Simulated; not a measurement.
# B4Ru2, PBEsol: a self-consistent calculation at fixed positions

Program: an electronic-structure code (development build), plane waves with its own PAW datasets. The cell matches entry 1510818 of the Crystallography Open Database, at 1.046 times its volume per atom.

## Input

Lengths are in Å, energies in eV and positions fractional. Keys for the starting density, mixing and convergence are left out.

```yaml
crystal:
  lattice:
    - [4.71523713, 0.0, 0.0]
    - [0.0, 2.90832172, 0.0]
    - [0.0, 0.0, 4.10616452]
  atoms:
    - { symbol: B, position: [0.059, 0.25, 0.639] }
    - { symbol: B, position: [0.441, 0.25, 0.639] }
    - { symbol: B, position: [0.559, 0.75, 0.361] }
    - { symbol: B, position: [0.941, 0.75, 0.361] }
    - { symbol: Ru, position: [0.25, 0.25, 0.1508] }
    - { symbol: Ru, position: [0.75, 0.75, 0.8492] }
kpoints:
  mp_grid: { grid: [4, 6, 5], shift: [0.5, 0.0, 0.5] }
magnetization:
  spin_polarized: false
scf:
  occupations: { method: fermi_dirac }
  lower_state_search: "off"
hamiltonian:
  pseudopotentials: { kind: paw }
  xc: pbesol
basis:
  ecutwfc: 420
```

## Result

- Free energy: -12245.4275 eV per cell, -2040.9046 eV per atom (its zero depends on the PAW datasets)
- Energy extrapolated to zero smearing: -12245.4001 eV per cell
- Valence electrons: 44
- k-points at the start of the run: 24
- Spin: not polarised

Electrons near each atom are the smooth valence density's integral over a sphere (radii in Å: B 1.15, Ru 1.40). The spheres may overlap, only waves up to 11 Å⁻¹ are summed, and the values aren't ionic charges.

| Atom | Electrons |
|---|---|
| B 1 | 3.18 |
| B 2 | 3.18 |
| B 3 | 3.18 |
| B 4 | 3.18 |
| Ru 5 | 15.61 |
| Ru 6 | 15.61 |

Long-wave Fourier components of the smooth valence density, as its integral over the cell times exp(-iG·r), in electrons:

| h k l | d, Å | Re | Im |
|---|---|---|---|
| 0 0 1 | 4.106 | 8.99 | 0.00 |
| 1 0 1 | 3.097 | -14.5 | 0.00 |
| 1 0 -1 | 3.097 | 14.5 | 0.00 |
| 1 1 0 | 2.475 | -17.0 | 0.00 |
| 1 -1 0 | 2.475 | 17.0 | 0.00 |
| 0 1 1 | 2.373 | -9.49 | 0.00 |
| 0 1 -1 | 2.373 | 9.49 | 0.00 |
| 2 0 0 | 2.358 | -12.3 | 0.00 |
| 1 1 1 | 2.120 | -6.70 | 0.00 |
| 1 1 -1 | 2.120 | -6.70 | 0.00 |
| 1 -1 1 | 2.120 | 6.70 | 0.00 |
| 1 -1 -1 | 2.120 | 6.70 | 0.00 |
| 0 0 2 | 2.053 | -4.42 | 0.00 |
| 2 0 1 | 2.045 | -7.86 | 0.00 |

This state isn't known to be the ground state.
